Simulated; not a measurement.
# Cl6Sc2Cs, r2SCAN: a self-consistent calculation at fixed positions

Program: an electronic-structure code (development build), plane waves with its own PAW datasets. The cell is a crystal's, with a point defect. It was generated, and needn't be a real material.

## Input

Lengths are in Å, energies in eV and positions fractional. Keys for the starting density, mixing and convergence are left out.

```yaml
crystal:
  lattice:
    - [7.590963, -0.154256, 0.043134]
    - [-3.929071, 6.481498, 0.125901]
    - [0.035476, 0.140047, 6.079806]
  atoms:
    - { symbol: Cl, position: [0.158213, 0.817972, 0.258496] }
    - { symbol: Cl, position: [0.320562, 0.177763, 0.753172] }
    - { symbol: Cl, position: [0.154734, 0.313114, 0.217835] }
    - { symbol: Cl, position: [0.866916, 0.171379, 0.748933] }
    - { symbol: Cl, position: [0.644928, 0.831696, 0.266303] }
    - { symbol: Cl, position: [0.843585, 0.686282, 0.76146] }
    - { symbol: Sc, position: [0.973946, 0.994929, 0.003377] }
    - { symbol: Sc, position: [0.990723, 0.013162, 0.475102] }
    - { symbol: Cs, position: [0.338772, 0.674408, 0.747399] }
kpoints:
  mp_grid: { grid: [3, 3, 3], shift: [0.0, 0.5, 0.5] }
magnetization:
  spin_polarized: false
scf:
  occupations: { method: fermi_dirac, width: 0.039 }
  lower_state_search: "off"
hamiltonian:
  pseudopotentials: { kind: paw }
  xc: r2scan
total_charge: -1
basis:
  ecutwfc: 500
```

## Result

- Free energy: -16483.9839 eV per cell, -1831.5538 eV per atom (its zero depends on the PAW datasets)
- Energy extrapolated to zero smearing: -16483.9782 eV per cell
- Valence electrons: 74
- k-points at the start of the run: 14
- Spin: not polarised

Electrons near each atom are the smooth valence density's integral over a sphere (radii in Å: Cl 1.28, Sc 1.40, Cs 1.40). The spheres may overlap, only waves up to 11 Å⁻¹ are summed, and the values aren't ionic charges.

| Atom | Electrons |
|---|---|
| Cl 1 | 6.24 |
| Cl 2 | 6.26 |
| Cl 3 | 6.34 |
| Cl 4 | 6.33 |
| Cl 5 | 6.28 |
| Cl 6 | 6.28 |
| Sc 7 | 9.74 |
| Sc 8 | 9.67 |
| Cs 9 | 6.69 |

Long-wave Fourier components of the smooth valence density, as its integral over the cell times exp(-iG·r), in electrons:

| h k l | d, Å | Re | Im |
|---|---|---|---|
| 1 -1 0 | 6.647 | 22.9 | 9.83 |
| 1 0 0 | 6.409 | 22.9 | -4.92 |
| 0 1 0 | 6.395 | 22.0 | 5.51 |
| 0 0 1 | 6.075 | 0.79 | 4.96 |
| 1 -1 -1 | 4.513 | -2.97 | 1.78 |
| 0 1 1 | 4.510 | 3.63 | -4.50 |
| 1 0 1 | 4.486 | -2.47 | -2.61 |
| 1 -1 1 | 4.456 | 4.88 | -1.64 |
| 1 0 -1 | 4.335 | 4.36 | 2.66 |
| 0 1 -1 | 4.306 | -5.02 | 3.22 |
| 2 -1 0 | 3.793 | 10.4 | 3.22 |
| 1 -2 0 | 3.784 | 10.1 | 5.64 |
| 1 1 0 | 3.652 | 9.86 | -0.25 |
| 2 -2 0 | 3.323 | -0.05 | 0.75 |

This state isn't known to be the ground state.
